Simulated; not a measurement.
# BrFeS2, a composed functional: a self-consistent calculation at fixed positions

Program: an electronic-structure code (development build), plane waves with its own PAW datasets. The cell is a known structure type with other elements put in, at an estimated volume. It was generated, and needn't be a real material.

## Input

Lengths are in Å, energies in eV and positions fractional. Keys for the starting density, mixing and convergence are left out.

```yaml
crystal:
  lattice:
    - [1.84667277, 3.19852263, 0.0]
    - [-1.84667277, 3.19852263, 0.0]
    - [0.0, -2.13234876, 7.20948896]
  atoms:
    - { symbol: Br, position: [0.156, 0.156, 0.468], spin: 0.0 }
    - { symbol: Fe, position: [0.0, 0.0, 0.0], spin: 4.0 }
    - { symbol: S, position: [0.2713, 0.2713, 0.8139], spin: 0.0 }
    - { symbol: S, position: [0.7341, 0.7341, 0.2023], spin: 0.0 }
kpoints:
  mp_grid: { grid: [3, 3, 2], shift: [0, 0, 0] }
magnetization:
  spin_polarized: true
scf:
  occupations: { method: fermi_dirac }
hamiltonian:
  pseudopotentials: { kind: paw }
  xc:
    exchange: pbe
    correlation: pbe
    exx: { coeff: 0.263, omega: 0.176 }
basis:
  ecutwfc: 420
```

## Result

The hybrid ran on the mesh above. Its free energy and density were then corrected to a 6×6×3 mesh, by adding the change that a PBE run showed between the two meshes.

- Free energy: -9068.6526 eV per cell, -2267.1631 eV per atom (its zero depends on the PAW datasets)
- Valence electrons: 35
- Spin: collinear
- Total spin moment of the cell: about 3.2 μB

Electrons near each atom are the smooth valence density's integral over a sphere (radii in Å: Br 1.40, Fe 1.40, S 1.32). The spheres may overlap, only waves up to 11 Å⁻¹ are summed, and the values aren't ionic charges. The spin moments are the program's own, from other spheres that don't overlap.

| Atom | Electrons | Spin moment, μB |
|---|---|---|
| Br 1 | 5.91 | -0.08 |
| Fe 2 | 15.08 | 3.46 |
| S 3 | 5.21 | 0.01 |
| S 4 | 5.15 | -0.41 |

Long-wave Fourier components of the smooth valence density, as its integral over the cell times exp(-iG·r), in electrons:

| h k l | d, Å | Re | Im |
|---|---|---|---|
| 0 0 1 | 7.210 | 12.5 | -1.35 |
| 0 0 2 | 3.605 | 10.7 | 2.03 |
| 1 1 -1 | 3.164 | 12.6 | 2.41 |
| 0 1 0 | 3.164 | 12.6 | -2.41 |
| 1 0 0 | 3.164 | 12.6 | -2.39 |
| 0 1 -1 | 3.067 | 5.22 | 2.45 |
| 1 0 -1 | 3.067 | 5.17 | 2.46 |
| 1 1 0 | 3.067 | 5.22 | -2.46 |
| 0 1 1 | 2.753 | 13.0 | 1.38 |
| 1 1 -2 | 2.753 | 13.0 | -1.37 |
| 1 0 1 | 2.753 | 12.9 | 1.38 |
| 0 1 -2 | 2.572 | 8.54 | -2.10 |
| 1 0 -2 | 2.572 | 8.49 | -2.10 |
| 1 1 1 | 2.572 | 8.54 | 2.11 |

This state isn't known to be the ground state.
